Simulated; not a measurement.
# Ag8In4La4, PBE: a self-consistent calculation at fixed positions

Program: an electronic-structure code (development build), plane waves with its own PAW datasets. The cell is strained, with displaced atoms. It was generated, and needn't be a real material.

## Input

Lengths are in Å, energies in eV and positions fractional. Keys for the starting density, mixing and convergence are left out.

```yaml
crystal:
  lattice:
    - [-3.576558, 0.097774, 3.66017]
    - [3.684679, -7.141098, 3.572742]
    - [3.480174, 7.132142, 3.759333]
  atoms:
    - { symbol: Ag, position: [0.995691, 0.12458, 0.380489] }
    - { symbol: Ag, position: [0.01777, 0.591483, 0.853119] }
    - { symbol: Ag, position: [0.489475, 0.111311, 0.88352] }
    - { symbol: Ag, position: [0.505394, 0.632792, 0.379989] }
    - { symbol: Ag, position: [0.972782, 0.368321, 0.113114] }
    - { symbol: Ag, position: [0.997283, 0.87532, 0.631286] }
    - { symbol: Ag, position: [0.536911, 0.389008, 0.638122] }
    - { symbol: Ag, position: [0.506096, 0.882966, 0.137103] }
    - { symbol: In, position: [0.005757, 0.016856, 0.003643] }
    - { symbol: In, position: [0.993586, 0.492615, 0.511998] }
    - { symbol: In, position: [0.523661, 0.010649, 0.501606] }
    - { symbol: In, position: [0.490789, 0.502011, 0.996287] }
    - { symbol: La, position: [0.012063, 0.248585, 0.740828] }
    - { symbol: La, position: [0.986913, 0.744503, 0.235004] }
    - { symbol: La, position: [0.506803, 0.233387, 0.248646] }
    - { symbol: La, position: [0.466505, 0.7256, 0.738056] }
kpoints:
  mp_grid: { grid: [4, 2, 2], shift: [0.0, 0.5, 0.5] }
magnetization:
  spin_polarized: false
scf:
  occupations: { method: fermi_dirac }
  lower_state_search: "off"
hamiltonian:
  pseudopotentials: { kind: paw }
  xc: pbe
basis:
  ecutwfc: 420
```

## Result

- Free energy: -108121.1652 eV per cell, -6757.5728 eV per atom (its zero depends on the PAW datasets)
- Energy extrapolated to zero smearing: -108121.0600 eV per cell
- Valence electrons: 248
- k-points at the start of the run: 8
- Spin: not polarised

Electrons near each atom are the smooth valence density's integral over a sphere (radii in Å: Ag 1.40, In 1.40, La 1.40). The spheres may overlap, only waves up to 11 Å⁻¹ are summed, and the values aren't ionic charges.

| Atom | Electrons |
|---|---|
| Ag 1 | 18.12 |
| Ag 2 | 18.16 |
| Ag 3 | 18.07 |
| Ag 4 | 18.06 |
| Ag 5 | 18.08 |
| Ag 6 | 18.04 |
| Ag 7 | 18.17 |
| Ag 8 | 18.10 |
| In 9 | 11.44 |
| In 10 | 11.46 |
| In 11 | 11.43 |
| In 12 | 11.43 |
| La 13 | 8.28 |
| La 14 | 8.22 |
| La 15 | 8.26 |
| La 16 | 8.28 |

Long-wave Fourier components of the smooth valence density, as the integral over the cell of the density times exp(-iG·r), in electrons:

| h k l | d, Å | Re | Im |
|---|---|---|---|
| 0 1 0 | 8.333 | -1.31 | -3.72 |
| 0 0 1 | 8.314 | -0.77 | 4.34 |
| 0 1 -1 | 7.133 | -0.21 | 4.17 |
| 0 1 1 | 5.124 | 0.79 | -13.9 |
| 1 0 0 | 5.113 | 0.39 | 5.32 |
| 1 0 1 | 4.438 | 3.74 | -1.13 |
| 1 -1 0 | 4.365 | -6.96 | 4.13 |
| 1 1 0 | 4.351 | 2.06 | -7.69 |
| 0 2 -1 | 4.317 | 5.88 | -8.27 |
| 0 1 -2 | 4.309 | 0.66 | -7.83 |
| 1 0 -1 | 4.277 | -5.49 | -9.11 |
| 1 -1 1 | 4.234 | 10.7 | -1.44 |
| 0 2 0 | 4.167 | 23.9 | -5.10 |
| 0 0 2 | 4.157 | 9.30 | -4.67 |

This state isn't known to be the ground state.
